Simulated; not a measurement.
# Be3Ce2NaH3, r2SCAN: a self-consistent calculation at fixed positions

Program: an electronic-structure code (development build), plane waves with its own PAW datasets. The cell is a stack of two films. It was generated, and needn't be a real material.

## Input

Lengths are in Å, energies in eV and positions fractional. Keys for the starting density, mixing and convergence are left out.

```yaml
crystal:
  lattice:
    - [3.291247, 0.001103, 0.009897]
    - [-0.001103, -3.269517, -0.000551]
    - [0.031947, 0.001778, 10.60237]
  atoms:
    - { symbol: Be, position: [0.002816, 0.7337, 0.256693] }
    - { symbol: Be, position: [0.984593, 0.730817, 0.577718] }
    - { symbol: Ce, position: [0.514542, 0.226719, 0.089189] }
    - { symbol: Ce, position: [0.528533, 0.209133, 0.414105] }
    - { symbol: Na, position: [0.031626, 0.927037, 0.914513] }
    - { symbol: Be, position: [0.516693, 0.412656, 0.771413] }
    - { symbol: H, position: [0.012785, 0.43709, 0.755518] }
    - { symbol: H, position: [0.487318, 0.44901, 0.916063] }
    - { symbol: H, position: [0.500902, 0.937674, 0.769552] }
kpoints:
  mp_grid: { grid: [6, 6, 2], shift: [0.5, 0.5, 0.0] }
magnetization:
  spin_polarized: false
scf:
  occupations: { method: fermi_dirac }
  lower_state_search: standard
hamiltonian:
  pseudopotentials: { kind: paw }
  xc: r2scan
basis:
  ecutwfc: 500
```

## Result

- Free energy: -14991.9386 eV per cell, -1665.7710 eV per atom (its zero depends on the PAW datasets)
- Energy extrapolated to zero smearing: -14991.8146 eV per cell
- Valence electrons: 42
- k-points at the start of the run: 36
- Spin: not polarised

Electrons near each atom are the smooth valence density's integral over a sphere (radii in Å: Be 1.31, Ce 1.40, Na 1.40, H 0.66). The spheres may overlap, only waves up to 11 Å⁻¹ are summed, and the values aren't ionic charges.

| Atom | Electrons |
|---|---|
| Be 1 | 1.84 |
| Be 2 | 1.49 |
| Ce 3 | 9.65 |
| Ce 4 | 9.49 |
| Na 5 | 8.68 |
| Be 6 | 2.06 |
| H 7 | 0.69 |
| H 8 | 0.76 |
| H 9 | 0.71 |

Long-wave Fourier components of the smooth valence density, as its integral over the cell times exp(-iG·r), in electrons:

| h k l | d, Å | Re | Im |
|---|---|---|---|
| 0 0 1 | 10.602 | 6.88 | -3.86 |
| 0 0 2 | 5.301 | 8.35 | 7.20 |
| 0 0 3 | 3.534 | -1.53 | -4.43 |
| 1 0 0 | 3.291 | -3.66 | 0.07 |
| 0 1 0 | 3.269 | 6.78 | -6.32 |
| 1 0 1 | 3.149 | 5.69 | 5.34 |
| 1 0 -1 | 3.138 | 2.97 | -8.60 |
| 0 1 -1 | 3.125 | 9.70 | 0.43 |
| 0 1 1 | 3.124 | -1.44 | 3.04 |
| 1 0 2 | 2.804 | 0.19 | 4.44 |
| 1 0 -2 | 2.789 | -1.58 | -4.65 |
| 0 1 -2 | 2.783 | 5.63 | -7.08 |
| 0 1 2 | 2.782 | 1.22 | 2.66 |
| 0 0 4 | 2.651 | -6.12 | 4.72 |

This state isn't known to be the ground state.
